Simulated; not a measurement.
# Sc2Au4, PBE: a self-consistent calculation at fixed positions

Program: an electronic-structure code (development build), plane waves with its own PAW datasets. The cell is a known structure type with other elements put in, at an estimated volume. It was generated, and needn't be a real material.

## Input

Lengths are in Å, energies in eV and positions fractional. Keys for the starting density, mixing and convergence are left out.

```yaml
crystal:
  lattice:
    - [-2.199252, 3.504297, 3.852902]
    - [4.398504, 0.0, 0.0]
    - [2.199252, 3.504297, -3.852902]
  atoms:
    - { symbol: Sc, position: [0.8, 0.55, 0.7] }
    - { symbol: Sc, position: [0.2, 0.45, 0.3] }
    - { symbol: Au, position: [0.22, 0.16, 0.9] }
    - { symbol: Au, position: [0.6, 0.16, 0.28] }
    - { symbol: Au, position: [0.78, 0.84, 0.1] }
    - { symbol: Au, position: [0.4, 0.84, 0.72] }
kpoints:
  mp_grid: { grid: [4, 5, 4], shift: [0.5, 0.5, 0.5] }
magnetization:
  spin_polarized: false
scf:
  occupations: { method: gaussian, width: 0.0321 }
  lower_state_search: "off"
hamiltonian:
  pseudopotentials: { kind: paw }
  xc: pbe
basis:
  ecutwfc: 420
```

## Result

- Free energy: -56871.6455 eV per cell, -9478.6076 eV per atom (its zero depends on the PAW datasets)
- Energy extrapolated to zero smearing: -56871.6451 eV per cell
- Valence electrons: 98
- k-points at the start of the run: 26
- Spin: not polarised

Electrons near each atom are the smooth valence density's integral over a sphere (radii in Å: Sc 1.40, Au 1.40). The spheres may overlap, only waves up to 11 Å⁻¹ are summed, and the values aren't ionic charges.

| Atom | Electrons |
|---|---|
| Sc 1 | 9.33 |
| Sc 2 | 9.33 |
| Au 3 | 18.07 |
| Au 4 | 18.07 |
| Au 5 | 18.07 |
| Au 6 | 18.07 |

Long-wave Fourier components of the smooth valence density, as the integral over the cell of the density times exp(-iG·r), in electrons:

| h k l | d, Å | Re | Im |
|---|---|---|---|
| 0 0 1 | 5.185 | 14.5 | 0.00 |
| 1 0 0 | 5.185 | -14.5 | 0.00 |
| 1 0 -1 | 3.853 | -11.7 | 0.00 |
| 1 -1 -1 | 3.820 | 15.7 | 0.00 |
| 0 1 0 | 3.820 | 15.7 | 0.00 |
| 1 0 1 | 3.504 | 24.5 | 0.00 |
| 0 1 -1 | 2.678 | 20.5 | 0.00 |
| 1 1 0 | 2.678 | -20.5 | 0.00 |
| 1 -1 -2 | 2.678 | 20.5 | 0.00 |
| 2 -1 -1 | 2.678 | -20.5 | 0.00 |
| 0 0 2 | 2.592 | -21.4 | 0.00 |
| 2 0 0 | 2.592 | -21.4 | 0.00 |
| 0 1 2 | 2.582 | 26.1 | 0.00 |
| 2 -1 0 | 2.582 | 26.1 | 0.00 |

This state isn't known to be the ground state.
